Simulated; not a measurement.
# As3ZrCo, PBE with spin-orbit coupling: a self-consistent calculation at fixed positions

Program: an electronic-structure code (development build), plane waves with its own PAW datasets. The cell is a known structure type with other elements put in, at an estimated volume. It was generated, and needn't be a real material.

## Input

Lengths are in Å, energies in eV and positions fractional. Keys for the starting density, mixing and convergence are left out.

```yaml
crystal:
  lattice:
    - [4.480112, 0.0, 0.0]
    - [0.0, 4.480112, 0.0]
    - [0.0, 0.0, 4.480112]
  atoms:
    - { symbol: As, position: [0.5, 0.5, 0.0] }
    - { symbol: As, position: [0.0, 0.5, 0.5] }
    - { symbol: As, position: [0.5, 0.0, 0.5] }
    - { symbol: Zr, position: [0.5, 0.5, 0.5] }
    - { symbol: Co, position: [0.0, 0.0, 0.0] }
kpoints:
  mp_grid: { grid: [4, 4, 4], shift: [0.5, 0.5, 0.5] }
magnetization:
  noncollinear: true
  spin_orbit: true
scf:
  occupations: { method: fermi_dirac, width: 0.1395 }
hamiltonian:
  pseudopotentials: { kind: paw_fr }
  xc: pbe
basis:
  ecutwfc: 420
```

## Result

- Free energy: -23870.4123 eV per cell, -4774.0825 eV per atom (its zero depends on the PAW datasets)
- Energy extrapolated to zero smearing: -23870.1406 eV per cell
- Valence electrons: 74
- k-points at the start of the run: 4
- Spin: spinor wavefunctions, with every site's spin moment under 0.01 μB

Electrons near each atom are the smooth valence density's integral over a sphere (radii in Å: As 1.40, Zr 1.40, Co 1.39). The spheres may overlap, only waves up to 11 Å⁻¹ are summed, and the values aren't ionic charges.

| Atom | Electrons |
|---|---|
| As 1 | 14.54 |
| As 2 | 14.54 |
| As 3 | 14.54 |
| Zr 4 | 11.78 |
| Co 5 | 15.93 |

Long-wave Fourier components of the smooth valence density, as its integral over the cell times exp(-iG·r), in electrons:

| h k l | d, Å | Re | Im |
|---|---|---|---|
| 0 0 1 | 4.480 | -6.33 | 0.00 |
| 0 1 0 | 4.480 | -6.33 | 0.00 |
| 1 0 0 | 4.480 | -6.33 | 0.00 |
| 0 1 1 | 3.168 | 9.03 | 0.00 |
| 0 1 -1 | 3.168 | 9.03 | 0.00 |
| 1 0 1 | 3.168 | 9.03 | 0.00 |
| 1 0 -1 | 3.168 | 9.03 | 0.00 |
| 1 1 0 | 3.168 | 9.03 | 0.00 |
| 1 -1 0 | 3.168 | 9.03 | 0.00 |
| 1 1 1 | 2.587 | 33.6 | 0.00 |
| 1 1 -1 | 2.587 | 33.6 | 0.00 |
| 1 -1 1 | 2.587 | 33.6 | 0.00 |
| 1 -1 -1 | 2.587 | 33.6 | 0.00 |
| 0 0 2 | 2.240 | 38.4 | 0.00 |

A later search on this cell and these settings reached a state 96 meV per atom lower, so the state above isn't the ground state.
